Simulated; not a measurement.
# B3BiO6, PBE: a self-consistent calculation at fixed positions

Program: an electronic-structure code (development build), plane waves with its own PAW datasets. The cell is a slab in vacuum. It was generated, and needn't be a real material.

## Input

Lengths are in Å, energies in eV and positions fractional. Keys for the starting density, mixing and convergence are left out.

```yaml
crystal:
  lattice:
    - [4.337008, 0.0, 0.0]
    - [1.317229, 6.492511, 0.0]
    - [0.0, 0.0, 19.17606899]
  atoms:
    - { symbol: B, position: [0.570938, 0.589956, 0.57430488] }
    - { symbol: B, position: [0.35249, 0.339024, 0.48635646] }
    - { symbol: B, position: [0.983494, 0.773821, 0.59635498] }
    - { symbol: Bi, position: [0.029826, 0.003373, 0.41906461] }
    - { symbol: O, position: [0.477849, 0.513874, 0.50315972] }
    - { symbol: O, position: [0.866814, 0.626375, 0.56830216] }
    - { symbol: O, position: [0.287818, 0.192815, 0.52950793] }
    - { symbol: O, position: [0.511417, 0.888947, 0.40364502] }
    - { symbol: O, position: [0.312915, 0.763316, 0.59597493] }
    - { symbol: O, position: [0.241897, 0.329168, 0.41306118] }
kpoints:
  mp_grid: { grid: [4, 3, 1], shift: [0.5, 0.5, 0.0] }
magnetization:
  spin_polarized: false
scf:
  occupations: { method: fermi_dirac }
hamiltonian:
  pseudopotentials: { kind: paw }
  xc: pbe
basis:
  ecutwfc: 420
```

## Result

- Free energy: -16264.7989 eV per cell, -1626.4799 eV per atom (its zero depends on the PAW datasets)
- Energy extrapolated to zero smearing: -16264.6683 eV per cell
- Valence electrons: 60
- k-points at the start of the run: 6
- Spin: not polarised

Electrons near each atom are the smooth valence density's integral over a sphere (radii in Å: B 1.15, Bi 1.40, O 0.95). The spheres may overlap, only waves up to 11 Å⁻¹ are summed, and the values aren't ionic charges.

| Atom | Electrons |
|---|---|
| B 1 | 4.31 |
| B 2 | 4.90 |
| B 3 | 4.27 |
| Bi 4 | 12.53 |
| O 5 | 5.84 |
| O 6 | 6.05 |
| O 7 | 5.72 |
| O 8 | 5.48 |
| O 9 | 5.85 |
| O 10 | 5.58 |

Long-wave Fourier components of the smooth valence density, as the integral over the cell of the density times exp(-iG·r), in electrons:

| h k l | d, Å | Re | Im |
|---|---|---|---|
| 0 0 1 | 19.176 | -52.9 | -3.93 |
| 0 0 2 | 9.588 | 34.5 | 6.11 |
| 0 1 0 | 6.492 | 4.18 | 4.63 |
| 0 0 3 | 6.392 | -11.7 | -5.54 |
| 0 1 1 | 6.150 | -8.95 | -11.4 |
| 0 1 -1 | 6.150 | 3.89 | 5.59 |
| 0 1 2 | 5.376 | 8.82 | 12.8 |
| 0 1 -2 | 5.376 | -12.1 | -15.6 |
| 0 0 4 | 4.794 | -7.76 | 2.42 |
| 0 1 3 | 4.555 | -4.31 | -9.11 |
| 0 1 -3 | 4.555 | 17.3 | 21.9 |
| 1 0 0 | 4.250 | -1.00 | -14.3 |
| 1 0 1 | 4.150 | -0.38 | 11.1 |
| 1 0 -1 | 4.150 | 3.20 | 14.2 |

This state isn't known to be the ground state.
